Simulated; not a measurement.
# F8Be6Sr2, a composed functional: a self-consistent calculation at fixed positions

Program: an electronic-structure code (development build), plane waves with its own PAW datasets. The cell is a known structure type with other elements put in, at an estimated volume, with no exact symmetry. It was generated, and needn't be a real material.

## Input

Lengths are in Å, energies in eV and positions fractional. Keys for the starting density, mixing and convergence are left out.

```yaml
crystal:
  lattice:
    - [4.9263422, 0.07971193, -0.02888169]
    - [-2.39413881, 4.14671501, -0.01372938]
    - [-0.05611529, -0.06319956, 9.27130913]
  atoms:
    - { symbol: F, position: [0.660559, 0.324749, 0.249842] }
    - { symbol: F, position: [0.345075, 0.66501, 0.75942] }
    - { symbol: Be, position: [0.014373, 0.99116, 0.001909] }
    - { symbol: Be, position: [0.001066, 0.999501, 0.486538] }
    - { symbol: F, position: [0.66983, 0.007542, 0.005736] }
    - { symbol: F, position: [0.342626, 0.31114, 0.497977] }
    - { symbol: F, position: [0.973307, 0.666059, 0.999423] }
    - { symbol: F, position: [0.664152, 0.033484, 0.501941] }
    - { symbol: F, position: [0.316336, 0.341028, 0.986079] }
    - { symbol: F, position: [0.003592, 0.657449, 0.50004] }
    - { symbol: Sr, position: [0.318498, 0.631925, 0.253742] }
    - { symbol: Sr, position: [0.672701, 0.331898, 0.744381] }
    - { symbol: Be, position: [0.305241, 0.646817, 0.574466] }
    - { symbol: Be, position: [0.321496, 0.644312, 0.920965] }
    - { symbol: Be, position: [0.675192, 0.331182, 0.072832] }
    - { symbol: Be, position: [0.681971, 0.307911, 0.434242] }
kpoints:
  mp_grid: { grid: [4, 4, 2], shift: [0.5, 0.5, 0.5] }
magnetization:
  spin_polarized: false
scf:
  occupations: { method: fermi_dirac }
  lower_state_search: "off"
hamiltonian:
  pseudopotentials: { kind: paw }
  xc: { exchange: r2scan, correlation: pbesol }
basis:
  ecutwfc: 500
```

## Result

- Free energy: -14175.4215 eV per cell, -885.9638 eV per atom (its zero depends on the PAW datasets)
- Energy extrapolated to zero smearing: -14175.3401 eV per cell
- Valence electrons: 88
- k-points at the start of the run: 16
- Spin: not polarised

Electrons near each atom are the smooth valence density's integral over a sphere (radii in Å: F 0.96, Be 1.31, Sr 1.40). The spheres may overlap, only waves up to 11 Å⁻¹ are summed, and the values aren't ionic charges.

| Atom | Electrons |
|---|---|
| F 1 | 6.81 |
| F 2 | 6.85 |
| Be 3 | 4.14 |
| Be 4 | 3.25 |
| F 5 | 6.82 |
| F 6 | 6.84 |
| F 7 | 6.87 |
| F 8 | 6.90 |
| F 9 | 6.87 |
| F 10 | 6.86 |
| Sr 11 | 8.12 |
| Sr 12 | 8.12 |
| Be 13 | 2.82 |
| Be 14 | 4.04 |
| Be 15 | 3.29 |
| Be 16 | 4.41 |

Long-wave Fourier components of the smooth valence density, as its integral over the cell times exp(-iG·r), in electrons:

| h k l | d, Å | Re | Im |
|---|---|---|---|
| 0 0 1 | 9.270 | -0.22 | 0.31 |
| 0 0 2 | 4.635 | 15.4 | 1.39 |
| 1 0 0 | 4.306 | -11.3 | 0.54 |
| 1 -1 0 | 4.185 | -12.1 | -0.39 |
| 0 1 0 | 4.185 | -12.5 | -3.17 |
| 1 0 -1 | 3.931 | -0.26 | 0.90 |
| 1 0 1 | 3.880 | 1.86 | -0.39 |
| 0 1 -1 | 3.833 | 1.19 | 2.08 |
| 1 -1 -1 | 3.819 | 3.44 | 2.12 |
| 1 -1 1 | 3.810 | 1.15 | 2.27 |
| 0 1 1 | 3.795 | -2.28 | 2.23 |
| 1 0 -2 | 3.182 | 8.31 | 1.12 |
| 1 0 2 | 3.128 | 13.1 | 0.35 |
| 0 1 -2 | 3.127 | 11.3 | 0.32 |

This state isn't known to be the ground state.
